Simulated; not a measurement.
# Nd3GaN, HSE06: a self-consistent calculation at fixed positions

Program: an electronic-structure code (development build), plane waves with its own PAW datasets. The cell matches entry 1523788 of the Crystallography Open Database, at 1.045 times its volume per atom.

## Input

Lengths are in Å, energies in eV and positions fractional. Keys for the starting density, mixing and convergence are left out.

```yaml
crystal:
  lattice:
    - [5.137937, 0.0, 0.0]
    - [0.0, 5.137937, 0.0]
    - [0.0, 0.0, 5.137937]
  atoms:
    - { symbol: Nd, position: [0.0, 0.5, 0.5], spin: 3.0 }
    - { symbol: Nd, position: [0.5, 0.0, 0.5], spin: 3.0 }
    - { symbol: Nd, position: [0.5, 0.5, 0.0], spin: 3.0 }
    - { symbol: Ga, position: [0.5, 0.5, 0.5] }
    - { symbol: "N", position: [0.0, 0.0, 0.0] }
kpoints:
  mp_grid: { grid: [4, 4, 4], shift: [0, 0, 0] }
magnetization:
  spin_polarized: true
scf:
  occupations: { method: cold, width: 0.1263 }
hamiltonian:
  pseudopotentials: { kind: paw }
  xc: hse06
basis:
  ecutwfc: 420
```

## Result

- Free energy: -26162.7391 eV per cell, -5232.5478 eV per atom (its zero depends on the PAW datasets)
- Energy extrapolated to zero smearing: -26162.7348 eV per cell
- Valence electrons: 60
- k-points at the start of the run: 10
- Spin: collinear
- Total spin moment of the cell: about 9.8 μB

Electrons near each atom are the smooth valence density's integral over a sphere (radii in Å: Nd 1.40, Ga 1.40, N 1.02). The spheres may overlap, only waves up to 11 Å⁻¹ are summed, and the values aren't ionic charges. The spin moments are the program's own, from other spheres that don't overlap.

| Atom | Electrons | Spin moment, μB |
|---|---|---|
| Nd 1 | 11.64 | 3.05 |
| Nd 2 | 11.64 | 3.05 |
| Nd 3 | 11.64 | 3.05 |
| Ga 4 | 13.05 | -0.02 |
| N 5 | 4.23 | -0.79 |

Long-wave Fourier components of the smooth valence density, as its integral over the cell times exp(-iG·r), in electrons:

| h k l | d, Å | Re | Im |
|---|---|---|---|
| 0 0 1 | 5.138 | -17.3 | 0.00 |
| 0 1 0 | 5.138 | -17.3 | 0.00 |
| 1 0 0 | 5.138 | -17.3 | 0.00 |
| 0 1 1 | 3.633 | 6.28 | 0.00 |
| 0 1 -1 | 3.633 | 6.28 | 0.00 |
| 1 0 1 | 3.633 | 6.28 | 0.00 |
| 1 0 -1 | 3.633 | 6.28 | 0.00 |
| 1 1 0 | 3.633 | 6.28 | 0.00 |
| 1 -1 0 | 3.633 | 6.28 | 0.00 |
| 1 1 1 | 2.966 | 13.5 | 0.00 |
| 1 1 -1 | 2.966 | 13.5 | 0.00 |
| 1 -1 1 | 2.966 | 13.5 | 0.00 |
| 1 -1 -1 | 2.966 | 13.5 | 0.00 |
| 0 0 2 | 2.569 | 26.6 | 0.00 |

This state isn't known to be the ground state. A hybrid can settle in a wrong state on a partly filled d or f shell, so these values are doubtful.
